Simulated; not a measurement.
# NaScTe2, a composed functional: a self-consistent calculation at fixed positions

Program: an electronic-structure code (development build), plane waves with its own PAW datasets. The cell is strained, with displaced atoms. It was generated, and needn't be a real material.

## Input

Lengths are in Å, energies in eV and positions fractional. Keys for the starting density, mixing and convergence are left out.

```yaml
crystal:
  lattice:
    - [4.135902, -0.00839, -0.03175]
    - [-2.075217, 3.590303, -0.024353]
    - [-2.126865, 1.116915, 7.429376]
  atoms:
    - { symbol: Na, position: [0.981514, 0.950563, 0.044627] }
    - { symbol: Sc, position: [0.558245, 0.526083, 0.484468] }
    - { symbol: Te, position: [0.219059, 0.748636, 0.738504] }
    - { symbol: Te, position: [0.760965, 0.246339, 0.252526] }
kpoints:
  mp_grid: { grid: [5, 5, 3], shift: [0.5, 0.5, 0.0] }
magnetization:
  spin_polarized: false
scf:
  occupations: { method: cold, width: 0.2658 }
  lower_state_search: "off"
hamiltonian:
  pseudopotentials: { kind: paw }
  xc: { exchange: { rpbe: 0.72, slater: 0.28 }, correlation: lyp }
basis:
  ecutwfc: 420
```

## Result

- Free energy: -17451.0835 eV per cell, -4362.7709 eV per atom (its zero depends on the PAW datasets)
- Energy extrapolated to zero smearing: -17451.0835 eV per cell
- Valence electrons: 52
- k-points at the start of the run: 38
- Spin: not polarised

Electrons near each atom are the smooth valence density's integral over a sphere (radii in Å: Na 1.40, Sc 1.40, Te 1.40). The spheres may overlap, only waves up to 11 Å⁻¹ are summed, and the values aren't ionic charges.

| Atom | Electrons |
|---|---|
| Na 1 | 8.38 |
| Sc 2 | 9.42 |
| Te 3 | 14.20 |
| Te 4 | 14.33 |

Long-wave Fourier components of the smooth valence density, as its integral over the cell times exp(-iG·r), in electrons:

| h k l | d, Å | Re | Im |
|---|---|---|---|
| 0 0 1 | 7.425 | -2.95 | -3.26 |
| 0 0 2 | 3.712 | -8.93 | -3.68 |
| 0 1 0 | 3.552 | -0.15 | 3.32 |
| 1 -1 -1 | 3.545 | -1.81 | 2.66 |
| 1 0 0 | 3.517 | 3.22 | 3.58 |
| 1 0 -1 | 3.429 | -8.34 | -1.16 |
| 1 -1 0 | 3.414 | -7.14 | -3.75 |
| 0 1 1 | 3.391 | -7.02 | -1.19 |
| 0 1 -1 | 3.046 | 30.8 | 1.84 |
| 1 -1 -2 | 3.020 | 31.0 | -0.24 |
| 1 0 1 | 2.976 | 30.8 | -1.05 |
| 1 0 -2 | 2.822 | -0.75 | 7.27 |
| 1 -1 1 | 2.792 | 3.09 | -2.04 |
| 0 1 2 | 2.763 | 1.82 | -1.63 |

This state isn't known to be the ground state.
